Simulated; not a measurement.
# YbZn, PBE: a self-consistent calculation at fixed positions

Program: an electronic-structure code (development build), plane waves with its own PAW datasets. The cell is a known structure type with other elements put in, then strained and with its atoms displaced. It was generated, and needn't be a real material.

## Input

Lengths are in Å, energies in eV and positions fractional. Keys for the starting density, mixing and convergence are left out.

```yaml
crystal:
  lattice:
    - [3.419364, -0.006372, 0.019127]
    - [-0.006372, 3.435918, 0.020283]
    - [0.019127, 0.020283, 3.366374]
  atoms:
    - { symbol: Yb, position: [0.962928, 0.000537, 0.02706] }
    - { symbol: Zn, position: [0.547059, 0.515798, 0.488328] }
kpoints:
  mp_grid: { grid: [5, 5, 5], shift: [0.5, 0.0, 0.0] }
magnetization:
  spin_polarized: false
scf:
  occupations: { method: fermi_dirac }
  lower_state_search: "off"
hamiltonian:
  pseudopotentials: { kind: paw }
  xc: pbe
basis:
  ecutwfc: 420
```

## Result

- Free energy: -17114.3152 eV per cell, -8557.1576 eV per atom (its zero depends on the PAW datasets)
- Energy extrapolated to zero smearing: -17114.2717 eV per cell
- Valence electrons: 36
- k-points at the start of the run: 63
- Spin: not polarised

Electrons near each atom are the smooth valence density's integral over a sphere (radii in Å: Yb 1.40, Zn 1.40). The spheres may overlap, only waves up to 11 Å⁻¹ are summed, and the values aren't ionic charges.

| Atom | Electrons |
|---|---|
| Yb 1 | 22.20 |
| Zn 2 | 11.41 |

Long-wave Fourier components of the smooth valence density, as its integral over the cell times exp(-iG·r), in electrons:

| h k l | d, Å | Re | Im |
|---|---|---|---|
| 0 1 0 | 3.436 | 8.64 | 0.85 |
| 1 0 0 | 3.419 | 8.50 | 6.75 |
| 0 0 1 | 3.366 | 8.28 | -3.64 |
| 1 -1 0 | 2.428 | 21.0 | 1.88 |
| 1 1 0 | 2.419 | 20.5 | 0.39 |
| 0 1 1 | 2.419 | 21.3 | -2.63 |
| 1 0 1 | 2.412 | 21.2 | -0.73 |
| 0 1 -1 | 2.390 | 21.0 | 1.07 |
| 1 0 -1 | 2.385 | 19.6 | 2.86 |
| 1 1 1 | 1.980 | 5.90 | 2.68 |
| 1 -1 -1 | 1.970 | 4.84 | 6.32 |
| 1 -1 1 | 1.969 | 5.57 | 1.54 |
| 1 1 -1 | 1.949 | 5.24 | 7.31 |
| 0 2 0 | 1.718 | 15.3 | -1.16 |

This state isn't known to be the ground state.
